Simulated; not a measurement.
# P8Co4, PBE: a self-consistent calculation at fixed positions

Program: an electronic-structure code (development build), plane waves with its own PAW datasets. The cell is strained, with displaced atoms. It was generated, and needn't be a real material.

## Input

Lengths are in Å, energies in eV and positions fractional. Keys for the starting density, mixing and convergence are left out.

```yaml
crystal:
  lattice:
    - [5.673823, -0.013917, -0.02752]
    - [-0.013912, 5.609649, -0.007259]
    - [-2.42401, -0.000787, 5.188485]
  atoms:
    - { symbol: P, position: [0.294243, 0.384195, 0.118841] }
    - { symbol: P, position: [0.670124, 0.88615, 0.314347] }
    - { symbol: P, position: [0.648937, 0.688247, 0.803642] }
    - { symbol: P, position: [0.334835, 0.072204, 0.734245] }
    - { symbol: Co, position: [0.226008, 0.969587, 0.249538] }
    - { symbol: Co, position: [0.683726, 0.479244, 0.130129] }
    - { symbol: Co, position: [0.729519, 0.016069, 0.718218] }
    - { symbol: Co, position: [0.313234, 0.540013, 0.757329] }
    - { symbol: P, position: [0.147934, 0.588939, 0.309791] }
    - { symbol: P, position: [0.779011, 0.111666, 0.097507] }
    - { symbol: P, position: [0.835123, 0.35464, 0.681205] }
    - { symbol: P, position: [0.163385, 0.905877, 0.911966] }
kpoints:
  mp_grid: { grid: [4, 3, 4], shift: [0.0, 0.5, 0.0] }
magnetization:
  spin_polarized: false
scf:
  occupations: { method: fermi_dirac }
  lower_state_search: "off"
hamiltonian:
  pseudopotentials: { kind: paw }
  xc: pbe
basis:
  ecutwfc: 420
```

## Result

- Free energy: -26549.0652 eV per cell, -2212.4221 eV per atom (its zero depends on the PAW datasets)
- Energy extrapolated to zero smearing: -26548.9798 eV per cell
- Valence electrons: 108
- k-points at the start of the run: 26
- Spin: not polarised

Electrons near each atom are the smooth valence density's integral over a sphere (radii in Å: P 1.39, Co 1.39). The spheres may overlap, only waves up to 11 Å⁻¹ are summed, and the values aren't ionic charges.

| Atom | Electrons |
|---|---|
| P 1 | 5.01 |
| P 2 | 4.78 |
| P 3 | 5.55 |
| P 4 | 4.99 |
| Co 5 | 17.47 |
| Co 6 | 17.32 |
| Co 7 | 18.03 |
| Co 8 | 17.32 |
| P 9 | 4.95 |
| P 10 | 5.28 |
| P 11 | 4.64 |
| P 12 | 5.89 |

Long-wave Fourier components of the smooth valence density, as its integral over the cell times exp(-iG·r), in electrons:

| h k l | d, Å | Re | Im |
|---|---|---|---|
| 0 1 0 | 5.610 | 2.68 | 3.70 |
| 0 0 1 | 5.177 | 13.2 | 4.67 |
| 1 0 0 | 5.129 | -11.9 | 0.07 |
| 1 0 -1 | 4.816 | 2.43 | 10.2 |
| 0 1 -1 | 3.809 | -10.5 | 0.37 |
| 0 1 1 | 3.799 | -10.7 | -3.60 |
| 1 -1 0 | 3.796 | 0.91 | 2.29 |
| 1 1 0 | 3.775 | 18.1 | 0.32 |
| 1 -1 -1 | 3.659 | 47.8 | -8.71 |
| 1 1 -1 | 3.649 | 43.0 | -8.01 |
| 1 0 1 | 3.049 | -8.75 | -1.78 |
| 1 0 -2 | 2.853 | -11.9 | 5.67 |
| 2 0 -1 | 2.829 | 12.3 | -3.63 |
| 0 2 0 | 2.805 | 47.0 | 0.05 |

This state isn't known to be the ground state.
